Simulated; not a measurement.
# F4Cl4Sn4Br, PBE: a self-consistent calculation at fixed positions

Program: an electronic-structure code (development build), plane waves with its own PAW datasets. The cell is a crystal's, with a point defect. It was generated, and needn't be a real material.

## Input

Lengths are in Å, energies in eV and positions fractional. Keys for the starting density, mixing and convergence are left out.

```yaml
crystal:
  lattice:
    - [6.436386, -0.030055, -0.084215]
    - [-0.021415, 4.540315, 0.065168]
    - [-0.139341, 0.151327, 10.6499]
  atoms:
    - { symbol: F, position: [0.409211, 0.257634, 0.519659] }
    - { symbol: F, position: [0.091511, 0.751522, 0.017165] }
    - { symbol: F, position: [0.896444, 0.238169, 0.980573] }
    - { symbol: F, position: [0.591537, 0.752226, 0.480866] }
    - { symbol: Cl, position: [0.386233, 0.243533, 0.865186] }
    - { symbol: Cl, position: [0.097389, 0.747336, 0.367289] }
    - { symbol: Cl, position: [0.890073, 0.247742, 0.63958] }
    - { symbol: Cl, position: [0.600449, 0.760806, 0.133855] }
    - { symbol: Sn, position: [0.207957, 0.250597, 0.089043] }
    - { symbol: Sn, position: [0.285989, 0.73643, 0.584514] }
    - { symbol: Sn, position: [0.721612, 0.249117, 0.410225] }
    - { symbol: Sn, position: [0.785698, 0.746225, 0.915605] }
    - { symbol: Br, position: [0.147131, 0.259031, 0.423443] }
kpoints:
  mp_grid: { grid: [3, 4, 2], shift: [0.5, 0.0, 0.0] }
magnetization:
  spin_polarized: false
scf:
  occupations: { method: fermi_dirac }
  lower_state_search: "off"
hamiltonian:
  pseudopotentials: { kind: paw }
  xc: pbe
basis:
  ecutwfc: 420
```

## Result

- Free energy: -34434.1061 eV per cell, -2648.7774 eV per atom (its zero depends on the PAW datasets)
- Energy extrapolated to zero smearing: -34434.0584 eV per cell
- Valence electrons: 119
- k-points at the start of the run: 14
- Spin: not polarised

Electrons near each atom are the smooth valence density's integral over a sphere (radii in Å: F 0.96, Cl 1.28, Sn 1.40, Br 1.40). The spheres may overlap, only waves up to 11 Å⁻¹ are summed, and the values aren't ionic charges.

| Atom | Electrons |
|---|---|
| F 1 | 6.77 |
| F 2 | 6.67 |
| F 3 | 6.67 |
| F 4 | 6.66 |
| Cl 5 | 6.16 |
| Cl 6 | 6.35 |
| Cl 7 | 6.19 |
| Cl 8 | 6.17 |
| Sn 9 | 11.87 |
| Sn 10 | 11.96 |
| Sn 11 | 11.97 |
| Sn 12 | 11.90 |
| Br 13 | 6.55 |

Long-wave Fourier components of the smooth valence density, as its integral over the cell times exp(-iG·r), in electrons:

| h k l | d, Å | Re | Im |
|---|---|---|---|
| 0 0 1 | 10.644 | -5.57 | -3.31 |
| 1 0 0 | 6.434 | 4.18 | -3.75 |
| 1 0 -1 | 5.571 | 16.9 | 5.80 |
| 1 0 1 | 5.444 | 13.6 | 2.26 |
| 0 0 2 | 5.322 | 45.9 | 4.47 |
| 0 1 0 | 4.539 | -0.50 | -4.90 |
| 0 1 1 | 4.218 | -3.43 | 3.43 |
| 1 0 -2 | 4.154 | 24.5 | -4.42 |
| 0 1 -1 | 4.133 | 6.93 | 4.23 |
| 1 0 2 | 4.050 | -21.4 | 0.84 |
| 1 -1 0 | 3.724 | 2.83 | 4.37 |
| 1 1 0 | 3.694 | -2.46 | -1.58 |
| 1 -1 -1 | 3.558 | 20.2 | -1.97 |
| 0 0 3 | 3.548 | -0.07 | -3.62 |

This state isn't known to be the ground state.
